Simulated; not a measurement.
# H4As4Pb4Br4, PBE: a self-consistent calculation at fixed positions

Program: an electronic-structure code (development build), plane waves with its own PAW datasets. The cell is a known structure type with other elements put in, then strained and with its atoms displaced. It was generated, and needn't be a real material.

## Input

Lengths are in Å, energies in eV and positions fractional. Keys for the starting density, mixing and convergence are left out.

```yaml
crystal:
  lattice:
    - [7.830646, -0.144829, -0.05634]
    - [-0.080111, 4.373842, -0.041133]
    - [-0.076392, -0.100829, 10.593283]
  atoms:
    - { symbol: H, position: [0.301968, 0.257441, 0.387759] }
    - { symbol: H, position: [0.202144, 0.756312, 0.887523] }
    - { symbol: H, position: [0.80084, 0.25032, 0.114143] }
    - { symbol: H, position: [0.700772, 0.747775, 0.614045] }
    - { symbol: As, position: [0.377235, 0.243247, 0.459595] }
    - { symbol: As, position: [0.11632, 0.750586, 0.962229] }
    - { symbol: As, position: [0.878233, 0.25239, 0.036268] }
    - { symbol: As, position: [0.626158, 0.745753, 0.539942] }
    - { symbol: Pb, position: [0.194987, 0.253512, 0.080972] }
    - { symbol: Pb, position: [0.302027, 0.752712, 0.584181] }
    - { symbol: Pb, position: [0.69493, 0.240991, 0.416262] }
    - { symbol: Pb, position: [0.803758, 0.742437, 0.917126] }
    - { symbol: Br, position: [0.054386, 0.747712, 0.328318] }
    - { symbol: Br, position: [0.450104, 0.251821, 0.819864] }
    - { symbol: Br, position: [0.550151, 0.756716, 0.177839] }
    - { symbol: Br, position: [0.947072, 0.248584, 0.681807] }
kpoints:
  mp_grid: { grid: [3, 4, 2], shift: [0.5, 0.0, 0.5] }
magnetization:
  spin_polarized: false
scf:
  occupations: { method: fermi_dirac, width: 0.0509 }
  lower_state_search: "off"
hamiltonian:
  pseudopotentials: { kind: paw }
  xc: pbe
basis:
  ecutwfc: 420
```

## Result

- Free energy: -78218.3059 eV per cell, -4888.6441 eV per atom (its zero depends on the PAW datasets)
- Energy extrapolated to zero smearing: -78218.2630 eV per cell
- Valence electrons: 148
- k-points at the start of the run: 12
- Spin: not polarised

Electrons near each atom are the smooth valence density's integral over a sphere (radii in Å: H 0.66, As 1.40, Pb 1.40, Br 1.40). The spheres may overlap, only waves up to 11 Å⁻¹ are summed, and the values aren't ionic charges.

| Atom | Electrons |
|---|---|
| H 1 | 1.86 |
| H 2 | 1.45 |
| H 3 | 1.51 |
| H 4 | 1.79 |
| As 5 | 14.95 |
| As 6 | 14.96 |
| As 7 | 14.96 |
| As 8 | 14.93 |
| Pb 9 | 12.13 |
| Pb 10 | 12.08 |
| Pb 11 | 12.11 |
| Pb 12 | 12.15 |
| Br 13 | 5.98 |
| Br 14 | 5.98 |
| Br 15 | 5.98 |
| Br 16 | 5.98 |

Long-wave Fourier components of the smooth valence density, as its integral over the cell times exp(-iG·r), in electrons:

| h k l | d, Å | Re | Im |
|---|---|---|---|
| 0 0 1 | 10.591 | 0.14 | 0.49 |
| 1 0 0 | 7.826 | 0.67 | 0.47 |
| 1 0 -1 | 6.340 | 43.0 | -0.16 |
| 1 0 1 | 6.250 | 42.0 | 0.77 |
| 0 0 2 | 5.295 | 55.3 | 0.71 |
| 1 0 -2 | 4.417 | 10.6 | -0.13 |
| 0 1 0 | 4.371 | 0.21 | -0.01 |
| 1 0 2 | 4.356 | -7.97 | 0.59 |
| 0 1 -1 | 4.068 | 15.3 | 0.27 |
| 0 1 1 | 4.013 | -18.0 | -0.81 |
| 2 0 0 | 3.913 | -16.2 | -0.36 |
| 1 -1 0 | 3.878 | -0.45 | -1.01 |
| 1 1 0 | 3.757 | -1.16 | 0.03 |
| 2 0 -1 | 3.688 | 9.31 | 0.36 |

This state isn't known to be the ground state.
